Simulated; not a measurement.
# S4Na2Cr2, a composed functional: a self-consistent calculation at fixed positions

Program: an electronic-structure code (development build), plane waves with its own PAW datasets. The cell is strained, with displaced atoms. It was generated, and needn't be a real material.

## Input

Lengths are in Å, energies in eV and positions fractional. Keys for the starting density, mixing and convergence are left out.

```yaml
crystal:
  lattice:
    - [5.250586, 3.067607, 0.018308]
    - [-1.718029, 3.011892, 0.010963]
    - [1.757021, 1.050002, 6.522586]
  atoms:
    - { symbol: S, position: [0.220246, 0.482605, 0.785338] }
    - { symbol: S, position: [0.7217, 0.021074, 0.798154] }
    - { symbol: S, position: [0.25754, 0.01624, 0.213815] }
    - { symbol: S, position: [0.739069, 0.435449, 0.221461] }
    - { symbol: Na, position: [0.9783, 0.520431, 0.546054] }
    - { symbol: Na, position: [0.503571, 0.974987, 0.491049] }
    - { symbol: Cr, position: [0.023988, 0.048638, 0.984123] }
    - { symbol: Cr, position: [0.523663, 0.48768, 0.978134] }
kpoints:
  mp_grid: { grid: [2, 4, 2], shift: [0, 0, 0] }
magnetization:
  spin_polarized: false
scf:
  occupations: { method: fermi_dirac }
hamiltonian:
  pseudopotentials: { kind: paw }
  xc: { preset: r2scan0, exx: 0.067 }
basis:
  ecutwfc: 500
```

## Result

The hybrid ran on the mesh above. Its free energy and density were then corrected to a 3×5×3 mesh, by adding the change that an r2SCAN run showed between the two meshes.

- Free energy: -13368.3362 eV per cell, -1671.0420 eV per atom (its zero depends on the PAW datasets)
- Valence electrons: 70
- k-points at the start of the run: 12
- Spin: not polarised

Electrons near each atom are the smooth valence density's integral over a sphere (radii in Å: S 1.32, Na 1.40, Cr 1.40). The spheres may overlap, only waves up to 11 Å⁻¹ are summed, and the values aren't ionic charges.

| Atom | Electrons |
|---|---|
| S 1 | 5.56 |
| S 2 | 5.60 |
| S 3 | 5.35 |
| S 4 | 5.38 |
| Na 5 | 8.43 |
| Na 6 | 8.42 |
| Cr 7 | 13.44 |
| Cr 8 | 13.46 |

Long-wave Fourier components of the smooth valence density, as the integral over the cell of the density times exp(-iG·r), in electrons:

| h k l | d, Å | Re | Im |
|---|---|---|---|
| 0 0 1 | 6.516 | 13.7 | 4.67 |
| 1 0 0 | 5.796 | -0.60 | 1.25 |
| 1 0 1 | 5.177 | 0.01 | 1.73 |
| 1 0 -1 | 3.798 | 0.51 | -3.57 |
| 0 1 0 | 3.467 | -0.23 | -4.34 |
| 1 0 2 | 3.298 | -1.05 | -4.18 |
| 0 0 2 | 3.258 | 20.7 | 2.27 |
| 0 1 1 | 3.069 | -0.74 | -8.81 |
| 0 1 -1 | 3.053 | 0.25 | -2.97 |
| 2 0 1 | 3.007 | 4.45 | -3.54 |
| 1 1 0 | 2.986 | 4.31 | -5.53 |
| 1 -1 0 | 2.965 | 3.51 | -1.17 |
| 2 0 0 | 2.898 | 20.7 | -5.95 |
| 1 1 1 | 2.897 | 21.0 | -4.49 |

This state isn't known to be the ground state. Spin polarisation was switched off, and a magnetic state may lie much lower.
